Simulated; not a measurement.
# Cs2Pt3S4, a composed functional: a self-consistent calculation at fixed positions

Program: an electronic-structure code (development build), plane waves with its own PAW datasets. The cell is a known structure type with other elements put in, at an estimated volume. It was generated, and needn't be a real material.

## Input

Lengths are in Å, energies in eV and positions fractional. Keys for the starting density, mixing and convergence are left out.

```yaml
crystal:
  lattice:
    - [-3.208854, 5.443501, 0.0]
    - [3.208854, 0.0, 6.678835]
    - [3.208854, 5.443501, 0.0]
  atoms:
    - { symbol: Cs, position: [0.343, 0.686, 0.657] }
    - { symbol: Cs, position: [0.657, 0.314, 0.343] }
    - { symbol: Pt, position: [0.0, 0.0, 0.0] }
    - { symbol: S, position: [0.29, 0.24, 0.05] }
    - { symbol: S, position: [0.95, 0.24, 0.71] }
    - { symbol: S, position: [0.71, 0.76, 0.95] }
    - { symbol: S, position: [0.05, 0.76, 0.29] }
    - { symbol: Pt, position: [0.0, 0.0, 0.5] }
    - { symbol: Pt, position: [0.5, 0.0, 0.0] }
kpoints:
  mp_grid: { grid: [4, 3, 4], shift: [0.5, 0.0, 0.5] }
magnetization:
  spin_polarized: false
scf:
  occupations: { method: methfessel_paxton, width: 0.1292 }
  lower_state_search: "off"
hamiltonian:
  pseudopotentials: { kind: paw }
  xc: { exchange: r2scan, correlation: pbesol }
basis:
  ecutwfc: 500
```

## Result

- Free energy: -52685.1072 eV per cell, -5853.9008 eV per atom (its zero depends on the PAW datasets)
- Energy extrapolated to zero smearing: -52685.1072 eV per cell
- Valence electrons: 96
- k-points at the start of the run: 16
- Spin: not polarised

Electrons near each atom are the smooth valence density's integral over a sphere (radii in Å: Cs 1.40, Pt 1.40, S 1.32). The spheres may overlap, only waves up to 11 Å⁻¹ are summed, and the values aren't ionic charges.

| Atom | Electrons |
|---|---|
| Cs 1 | 6.70 |
| Cs 2 | 6.70 |
| Pt 3 | 17.00 |
| S 4 | 5.42 |
| S 5 | 5.42 |
| S 6 | 5.42 |
| S 7 | 5.42 |
| Pt 8 | 17.03 |
| Pt 9 | 17.03 |

Long-wave Fourier components of the smooth valence density, as its integral over the cell times exp(-iG·r), in electrons:

| h k l | d, Å | Re | Im |
|---|---|---|---|
| 0 1 0 | 6.679 | 44.3 | 0.00 |
| 1 0 1 | 5.444 | -13.1 | 0.00 |
| 0 0 1 | 5.108 | 14.8 | 0.00 |
| 0 1 1 | 5.108 | 14.8 | 0.00 |
| 1 0 0 | 5.108 | 14.8 | 0.00 |
| 1 -1 0 | 5.108 | 14.8 | 0.00 |
| 1 1 1 | 4.220 | -18.0 | 0.00 |
| 1 -1 1 | 4.220 | -18.0 | 0.00 |
| 0 1 -1 | 3.468 | 15.7 | 0.00 |
| 0 2 1 | 3.468 | 15.7 | 0.00 |
| 1 1 0 | 3.468 | 15.7 | 0.00 |
| 1 -2 0 | 3.468 | 15.7 | 0.00 |
| 0 2 0 | 3.339 | 18.5 | 0.00 |
| 1 -1 -1 | 3.209 | 6.69 | 0.00 |

This state isn't known to be the ground state.
